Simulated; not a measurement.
# VO3, HSE06: a self-consistent calculation at fixed positions

Program: an electronic-structure code (development build), plane waves with its own PAW datasets. The system is an isolated atom, molecule or cluster in a periodic box.

## Input

Lengths are in Å, energies in eV and positions fractional. Keys for the starting density, mixing and convergence are left out.

```yaml
crystal:
  lattice:
    - [11.863475, 0.0, 0.0]
    - [0.0, 11.465259, 0.0]
    - [0.0, 0.0, 9.76754]
  atoms:
    - { symbol: V, position: [0.513985076, 0.546539944, 0.444810533], spin: 2 }
    - { symbol: O, position: [0.513372929, 0.378945164, 0.493219205] }
    - { symbol: O, position: [0.633774695, 0.621054836, 0.555189467] }
    - { symbol: O, position: [0.366225305, 0.610993945, 0.513958041] }
kpoints:
  mp_grid: { grid: [1, 1, 1], shift: [0, 0, 0] }
magnetization:
  spin_polarized: true
scf:
  occupations: { method: fermi_dirac }
hamiltonian:
  pseudopotentials: { kind: paw }
  xc: hse06
basis:
  ecutwfc: 420
```

## Result

- Free energy: -4604.4597 eV per cell, -1151.1149 eV per atom (its zero depends on the PAW datasets)
- Energy extrapolated to zero smearing: -4604.4597 eV per cell
- Valence electrons: 31
- k-points at the start of the run: 1
- Spin: collinear
- Total spin moment of the cell: about -1.0 μB

Electrons near each atom are the smooth valence density's integral over a sphere (radii in Å: V 1.40, O 0.95). The spheres may overlap, only waves up to 11 Å⁻¹ are summed, and the values aren't ionic charges. The spin moments are the program's own, from other spheres that don't overlap.

| Atom | Electrons | Spin moment, μB |
|---|---|---|
| V 1 | 12.03 | 1.59 |
| O 2 | 5.32 | -0.90 |
| O 3 | 5.32 | -0.90 |
| O 4 | 5.30 | -0.94 |

Long-wave Fourier components of the smooth valence density, as its integral over the cell times exp(-iG·r), in electrons:

| h k l | d, Å | Re | Im |
|---|---|---|---|
| 1 0 0 | 11.864 | -26.0 | 1.52 |
| 0 1 0 | 11.465 | -24.8 | 7.30 |
| 0 0 1 | 9.768 | -28.8 | -1.46 |
| 1 1 0 | 8.244 | 21.0 | -5.54 |
| 1 -1 0 | 8.244 | 21.2 | 3.33 |
| 1 0 1 | 7.541 | 23.3 | 1.07 |
| 1 0 -1 | 7.541 | 25.0 | -3.46 |
| 0 1 1 | 7.435 | 22.2 | -4.73 |
| 0 1 -1 | 7.435 | 23.8 | -8.45 |
| 1 1 1 | 6.300 | -18.9 | 1.70 |
| 1 1 -1 | 6.300 | -20.4 | 7.91 |
| 1 -1 1 | 6.300 | -19.3 | -4.80 |
| 1 -1 -1 | 6.300 | -19.8 | -1.35 |
| 2 0 0 | 5.932 | 15.0 | -2.80 |

This state isn't known to be the ground state.
